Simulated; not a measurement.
# Sc4Pt5PdSi4, a composed functional: a self-consistent calculation at fixed positions

Program: an electronic-structure code (development build), plane waves with its own PAW datasets. The cell is a crystal's, with a point defect. It was generated, and needn't be a real material.

## Input

Lengths are in Å, energies in eV and positions fractional. Keys for the starting density, mixing and convergence are left out.

```yaml
crystal:
  lattice:
    - [6.413742, -0.043822, -0.066029]
    - [-0.059915, 8.795482, 0.040812]
    - [-0.041938, 0.018959, 4.086093]
  atoms:
    - { symbol: Sc, position: [0.382831, 0.169751, 0.998336] }
    - { symbol: Sc, position: [0.610945, 0.839597, 0.98966] }
    - { symbol: Sc, position: [0.91165, 0.315915, 0.021796] }
    - { symbol: Sc, position: [0.100821, 0.674033, 0.008917] }
    - { symbol: Pt, position: [0.220018, 0.425941, 0.490667] }
    - { symbol: Pt, position: [0.830982, 0.573568, 0.50859] }
    - { symbol: Pt, position: [0.707402, 0.093834, 0.513211] }
    - { symbol: Pt, position: [0.337331, 0.917885, 0.511151] }
    - { symbol: Pt, position: [0.982015, 0.994739, 0.996252] }
    - { symbol: Pd, position: [0.488695, 0.489981, 0.024594] }
    - { symbol: Si, position: [0.059726, 0.159593, 0.515368] }
    - { symbol: Si, position: [0.915108, 0.845076, 0.51993] }
    - { symbol: Si, position: [0.548295, 0.349448, 0.498264] }
    - { symbol: Si, position: [0.439944, 0.640582, 0.501313] }
kpoints:
  mp_grid: { grid: [3, 2, 5], shift: [0.0, 0.5, 0.5] }
magnetization:
  spin_polarized: false
scf:
  occupations: { method: fermi_dirac }
  lower_state_search: "off"
hamiltonian:
  pseudopotentials: { kind: paw }
  xc: { exchange: rpw86, correlation: pbe }
basis:
  ecutwfc: 420
```

## Result

- Free energy: -81250.7927 eV per cell, -5803.6281 eV per atom (its zero depends on the PAW datasets)
- Energy extrapolated to zero smearing: -81250.7355 eV per cell
- Valence electrons: 168
- k-points at the start of the run: 15
- Spin: not polarised

Electrons near each atom are the smooth valence density's integral over a sphere (radii in Å: Sc 1.40, Pt 1.40, Pd 1.40, Si 1.40). The spheres may overlap, only waves up to 11 Å⁻¹ are summed, and the values aren't ionic charges.

| Atom | Electrons |
|---|---|
| Sc 1 | 9.58 |
| Sc 2 | 9.66 |
| Sc 3 | 9.60 |
| Sc 4 | 9.58 |
| Pt 5 | 17.35 |
| Pt 6 | 17.06 |
| Pt 7 | 17.20 |
| Pt 8 | 17.00 |
| Pt 9 | 17.25 |
| Pd 10 | 17.69 |
| Si 11 | 3.90 |
| Si 12 | 3.82 |
| Si 13 | 4.13 |
| Si 14 | 3.88 |

Long-wave Fourier components of the smooth valence density, as its integral over the cell times exp(-iG·r), in electrons:

| h k l | d, Å | Re | Im |
|---|---|---|---|
| 0 1 0 | 8.795 | -0.45 | -2.39 |
| 1 0 0 | 6.412 | -0.99 | 0.01 |
| 1 -1 0 | 5.215 | 3.37 | 4.99 |
| 1 1 0 | 5.148 | 3.69 | 7.39 |
| 0 2 0 | 4.397 | 36.8 | 1.68 |
| 0 0 1 | 4.085 | -3.36 | -0.31 |
| 0 1 1 | 3.718 | 0.50 | 5.36 |
| 0 1 -1 | 3.692 | 3.73 | -5.07 |
| 1 -2 0 | 3.650 | -25.0 | 6.50 |
| 1 2 0 | 3.604 | 19.2 | -7.99 |
| 1 0 -1 | 3.478 | 3.69 | -0.84 |
| 1 0 1 | 3.414 | 0.23 | 0.15 |
| 1 -1 -1 | 3.251 | 27.0 | 2.04 |
| 1 1 -1 | 3.218 | 23.0 | 3.34 |

This state isn't known to be the ground state.
